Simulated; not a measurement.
# HGeSrGa, r2SCAN: a self-consistent calculation at fixed positions

Program: an electronic-structure code (development build), plane waves with its own PAW datasets. The cell is disordered. It was generated, and needn't be a real material.

## Input

Lengths are in Å, energies in eV and positions fractional. Keys for the starting density, mixing and convergence are left out.

```yaml
crystal:
  lattice:
    - [3.931086, 0.305897, -0.251859]
    - [-0.42082, 4.436092, -0.108717]
    - [0.458516, -0.183695, 4.7989]
  atoms:
    - { symbol: H, position: [0.026044, 0.746837, 0.869163] }
    - { symbol: Ge, position: [0.947327, 0.448253, 0.530142] }
    - { symbol: Sr, position: [0.453923, 0.93305, 0.341477] }
    - { symbol: Ga, position: [0.433692, 0.396096, 0.885156] }
kpoints:
  mp_grid: { grid: [5, 4, 4], shift: [0.5, 0.0, 0.0] }
magnetization:
  spin_polarized: false
scf:
  occupations: { method: fermi_dirac }
  lower_state_search: "off"
hamiltonian:
  pseudopotentials: { kind: paw }
  xc: r2scan
basis:
  ecutwfc: 500
```

## Result

- Free energy: -11663.9523 eV per cell, -2915.9881 eV per atom (its zero depends on the PAW datasets)
- Energy extrapolated to zero smearing: -11663.9253 eV per cell
- Valence electrons: 38
- k-points at the start of the run: 42
- Spin: not polarised

Electrons near each atom are the smooth valence density's integral over a sphere (radii in Å: H 0.66, Ge 1.40, Sr 1.40, Ga 1.40). The spheres may overlap, only waves up to 11 Å⁻¹ are summed, and the values aren't ionic charges.

| Atom | Electrons |
|---|---|
| H 1 | 0.54 |
| Ge 2 | 12.91 |
| Sr 3 | 8.13 |
| Ga 4 | 11.90 |

Long-wave Fourier components of the smooth valence density, as the integral over the cell of the density times exp(-iG·r), in electrons:

| h k l | d, Å | Re | Im |
|---|---|---|---|
| 0 0 1 | 4.810 | -6.66 | 4.28 |
| 0 1 0 | 4.446 | -13.6 | -6.78 |
| 1 0 0 | 3.949 | -3.94 | -2.44 |
| 0 1 -1 | 3.386 | -4.57 | 8.94 |
| 0 1 1 | 3.155 | 6.85 | -12.1 |
| 1 0 1 | 3.094 | -11.8 | -4.69 |
| 1 0 -1 | 3.012 | -13.1 | -5.76 |
| 1 -1 0 | 2.972 | -5.41 | -2.31 |
| 1 1 0 | 2.933 | -6.54 | -0.17 |
| 1 -1 1 | 2.609 | 18.8 | 4.76 |
| 1 1 -1 | 2.534 | 17.4 | 8.46 |
| 1 1 1 | 2.475 | 5.09 | 15.8 |
| 1 -1 -1 | 2.455 | 14.0 | -8.46 |
| 0 0 2 | 2.405 | 7.46 | 8.34 |

This state isn't known to be the ground state.
